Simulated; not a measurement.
# CdCu4Ho, a composed functional: a self-consistent calculation at fixed positions

Program: an electronic-structure code (development build), plane waves with its own PAW datasets. The cell is a slab in vacuum. It was generated, and needn't be a real material.

## Input

Lengths are in Å, energies in eV and positions fractional. Keys for the starting density, mixing and convergence are left out.

```yaml
crystal:
  lattice:
    - [5.035426, 0.0, 0.0]
    - [-0.129659, -5.159303, 0.0]
    - [0.0, 0.0, 19.5747574]
  atoms:
    - { symbol: Cd, position: [0.775632, 0.800309, 0.4804485] }
    - { symbol: Cu, position: [0.017446, 0.311311, 0.43455646], spin: 1.0 }
    - { symbol: Cu, position: [0.306972, 0.069063, 0.52367075], spin: 1.0 }
    - { symbol: Cu, position: [0.579151, 0.298965, 0.43423271], spin: 1.0 }
    - { symbol: Cu, position: [0.310852, 0.547603, 0.51733776], spin: 1.0 }
    - { symbol: Ho, position: [0.826102, 0.301601, 0.56576729], spin: 4.0 }
kpoints:
  mp_grid: { grid: [4, 4, 1], shift: [0.5, 0.0, 0.0] }
magnetization:
  spin_polarized: true
scf:
  occupations: { method: fermi_dirac }
hamiltonian:
  pseudopotentials: { kind: paw }
  xc: { exchange: r2scan, correlation: pbe }
efield:
  axis: 3
  dipole_correction: true
  amplitude: 0.069
basis:
  ecutwfc: 500
```

## Result

- Free energy: -46116.4426 eV per cell, -7686.0738 eV per atom (its zero depends on the PAW datasets)
- Energy extrapolated to zero smearing: -46116.3724 eV per cell
- Valence electrons: 117
- k-points at the start of the run: 8
- Spin: collinear
- Total spin moment of the cell: about 3.7 μB

Electrons near each atom are the smooth valence density's integral over a sphere (radii in Å: Cd 1.40, Cu 1.40, Ho 1.40). The spheres may overlap, only waves up to 11 Å⁻¹ are summed, and the values aren't ionic charges. The spin moments are the program's own, from other spheres that don't overlap.

| Atom | Electrons | Spin moment, μB |
|---|---|---|
| Cd 1 | 18.71 | 0.00 |
| Cu 2 | 18.51 | 0.00 |
| Cu 3 | 18.45 | 0.00 |
| Cu 4 | 18.52 | 0.00 |
| Cu 5 | 18.48 | 0.00 |
| Ho 6 | 18.83 | 3.58 |

Long-wave Fourier components of the smooth valence density, as its integral over the cell times exp(-iG·r), in electrons:

| h k l | d, Å | Re | Im |
|---|---|---|---|
| 0 0 1 | 19.575 | -111 | -4.44 |
| 0 0 2 | 9.787 | 92.9 | 7.78 |
| 0 0 3 | 6.525 | -67.9 | -9.10 |
| 0 1 0 | 5.159 | -12.7 | -34.6 |
| 1 0 0 | 5.034 | 0.21 | 6.41 |
| 0 1 1 | 4.989 | 7.44 | 32.8 |
| 0 1 -1 | 4.989 | 15.1 | 28.1 |
| 0 0 4 | 4.894 | 40.7 | 7.90 |
| 1 0 1 | 4.875 | 3.26 | -4.26 |
| 1 0 -1 | 4.875 | -2.21 | -5.08 |
| 0 1 2 | 4.564 | -0.81 | -23.2 |
| 0 1 -2 | 4.564 | -14.2 | -14.7 |
| 1 0 2 | 4.476 | -8.34 | -0.54 |
| 1 0 -2 | 4.476 | 3.27 | 0.32 |

This state isn't known to be the ground state. An open f shell has many self-consistent states, and a run often ends in a higher one.
